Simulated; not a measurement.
# Pd2Pb4, a composed functional +U: a self-consistent calculation at fixed positions

Program: an electronic-structure code (development build), plane waves with its own PAW datasets. The cell is a known structure type with other elements put in, at an estimated volume. It was generated, and needn't be a real material.

## Input

Lengths are in Å, energies in eV and positions fractional. Keys for the starting density, mixing and convergence are left out.

```yaml
crystal:
  lattice:
    - [0.0, 5.67540697, 0.0]
    - [6.99933473, -2.83770348, 0.0]
    - [3.03057762, 0.0, -6.46958346]
  atoms:
    - { symbol: Pd, position: [0.818, 0.636, 0.631] }
    - { symbol: Pd, position: [0.182, 0.364, 0.369] }
    - { symbol: Pb, position: [0.145, 0.29, 0.895] }
    - { symbol: Pb, position: [0.855, 0.71, 0.105] }
    - { symbol: Pb, position: [0.524, 0.048, 0.743] }
    - { symbol: Pb, position: [0.476, 0.952, 0.257] }
kpoints:
  mp_grid: { grid: [4, 3, 3], shift: [0.5, 0.5, 0.0] }
magnetization:
  spin_polarized: false
scf:
  occupations: { method: fermi_dirac, width: 0.1426 }
  lower_state_search: "off"
hamiltonian:
  pseudopotentials: { kind: paw }
  xc:
    exchange: { pbe: { weight: 1.0, kappa: 0.782, mu: 0.1257 } }
    correlation: pbesol
  hubbard:
    projectors: all-electron-ortho-atomic
    sites: [{ species: Pd, l: d, u_eff: 3.23 }]
basis:
  ecutwfc: 420
```

## Result

- Free energy: -60843.8884 eV per cell, -10140.6481 eV per atom (its zero depends on the PAW datasets)
- Energy extrapolated to zero smearing: -60843.7610 eV per cell
- Valence electrons: 92
- k-points at the start of the run: 18
- Spin: not polarised

Electrons near each atom are the smooth valence density's integral over a sphere (radii in Å: Pd 1.40, Pb 1.40). The spheres may overlap, only waves up to 11 Å⁻¹ are summed, and the values aren't ionic charges.

| Atom | Electrons |
|---|---|
| Pd 1 | 16.95 |
| Pd 2 | 16.95 |
| Pb 3 | 11.79 |
| Pb 4 | 11.79 |
| Pb 5 | 11.81 |
| Pb 6 | 11.81 |

Eigenvalues of the Hubbard occupation matrices (for one spin):

- Pd 1 4d: 0.95 0.96 0.97 0.98 0.99
- Pd 2 4d: 0.95 0.96 0.97 0.98 0.99

Long-wave Fourier components of the smooth valence density, as the integral over the cell of the density times exp(-iG·r), in electrons:

| h k l | d, Å | Re | Im |
|---|---|---|---|
| 0 0 1 | 6.470 | -4.55 | 0.00 |
| 0 1 0 | 6.338 | -4.72 | 0.00 |
| 0 1 1 | 5.966 | 11.7 | 0.00 |
| 1 0 0 | 5.180 | 4.66 | 0.00 |
| 1 -1 0 | 5.180 | 4.65 | 0.00 |
| 1 -1 -1 | 4.436 | -10.6 | 0.00 |
| 1 0 1 | 4.436 | -10.6 | 0.00 |
| 0 1 -1 | 3.794 | 6.78 | 0.00 |
| 1 0 -1 | 3.740 | 13.9 | 0.00 |
| 1 -1 1 | 3.740 | 13.9 | 0.00 |
| 0 1 2 | 3.556 | 19.4 | 0.00 |
| 1 1 1 | 3.538 | 7.47 | 0.00 |
| 1 -2 -1 | 3.538 | 7.47 | 0.00 |
| 0 2 1 | 3.490 | 13.6 | 0.00 |

This state isn't known to be the ground state.
